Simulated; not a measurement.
# Ni2GeBNb2, a composed functional: a self-consistent calculation at fixed positions

Program: an electronic-structure code (development build), plane waves with its own PAW datasets. The cell is a crystal's, with a point defect. It was generated, and needn't be a real material.

## Input

Lengths are in Å, energies in eV and positions fractional. Keys for the starting density, mixing and convergence are left out.

```yaml
crystal:
  lattice:
    - [3.528012, 0.03266, 0.085324]
    - [1.696797, -6.996157, 0.059142]
    - [-0.081329, 0.007633, -3.282759]
  atoms:
    - { symbol: Ni, position: [0.225468, 0.416432, 0.721684] }
    - { symbol: Ni, position: [0.696852, 0.581872, 0.282045] }
    - { symbol: Ge, position: [0.504507, 0.072753, 0.730233] }
    - { symbol: B, position: [0.564201, 0.901931, 0.172969] }
    - { symbol: Nb, position: [0.057252, 0.801739, 0.753404] }
    - { symbol: Nb, position: [0.876791, 0.189647, 0.26879] }
kpoints:
  mp_grid: { grid: [3, 2, 3], shift: [0, 0, 0] }
magnetization:
  spin_polarized: false
scf:
  occupations: { method: fermi_dirac, width: 0.0436 }
hamiltonian:
  pseudopotentials: { kind: paw }
  xc:
    exchange: pbe
    correlation: pbe
    exx: [{ coeff: 0.16, omega: 0.402 }, { coeff: 0.088 }]
basis:
  ecutwfc: 420
```

## Result

The hybrid ran on the mesh above. Its free energy and density were then corrected to a 5×3×6 mesh, by adding the change that a PBE run showed between the two meshes.

- Free energy: -25234.5579 eV per cell, -4205.7597 eV per atom (its zero depends on the PAW datasets)
- Valence electrons: 79
- k-points at the start of the run: 10
- Spin: not polarised

Electrons near each atom are the smooth valence density's integral over a sphere (radii in Å: Ni 1.38, Ge 1.40, B 1.15, Nb 1.40). The spheres may overlap, only waves up to 11 Å⁻¹ are summed, and the values aren't ionic charges.

| Atom | Electrons |
|---|---|
| Ni 1 | 17.64 |
| Ni 2 | 17.60 |
| Ge 3 | 14.24 |
| B 4 | 3.16 |
| Nb 5 | 11.40 |
| Nb 6 | 11.54 |

Long-wave Fourier components of the smooth valence density, as its integral over the cell times exp(-iG·r), in electrons:

| h k l | d, Å | Re | Im |
|---|---|---|---|
| 0 1 0 | 7.011 | -8.06 | -4.14 |
| 0 2 0 | 3.506 | 9.82 | -7.20 |
| 1 0 0 | 3.433 | -1.63 | 3.11 |
| 1 1 0 | 3.403 | -10.6 | 4.40 |
| 0 0 1 | 3.280 | -6.60 | 8.80 |
| 0 1 -1 | 2.977 | -2.06 | -5.61 |
| 0 1 1 | 2.965 | 9.47 | 8.97 |
| 1 -1 0 | 2.840 | 2.99 | 0.38 |
| 1 2 0 | 2.789 | 11.0 | 11.1 |
| 1 0 -1 | 2.429 | -27.5 | 0.35 |
| 1 1 -1 | 2.421 | 32.6 | 13.8 |
| 0 2 -1 | 2.401 | 17.1 | -2.30 |
| 0 2 1 | 2.389 | -21.9 | 6.25 |
| 0 3 0 | 2.337 | -7.27 | -7.95 |

This state isn't known to be the ground state.
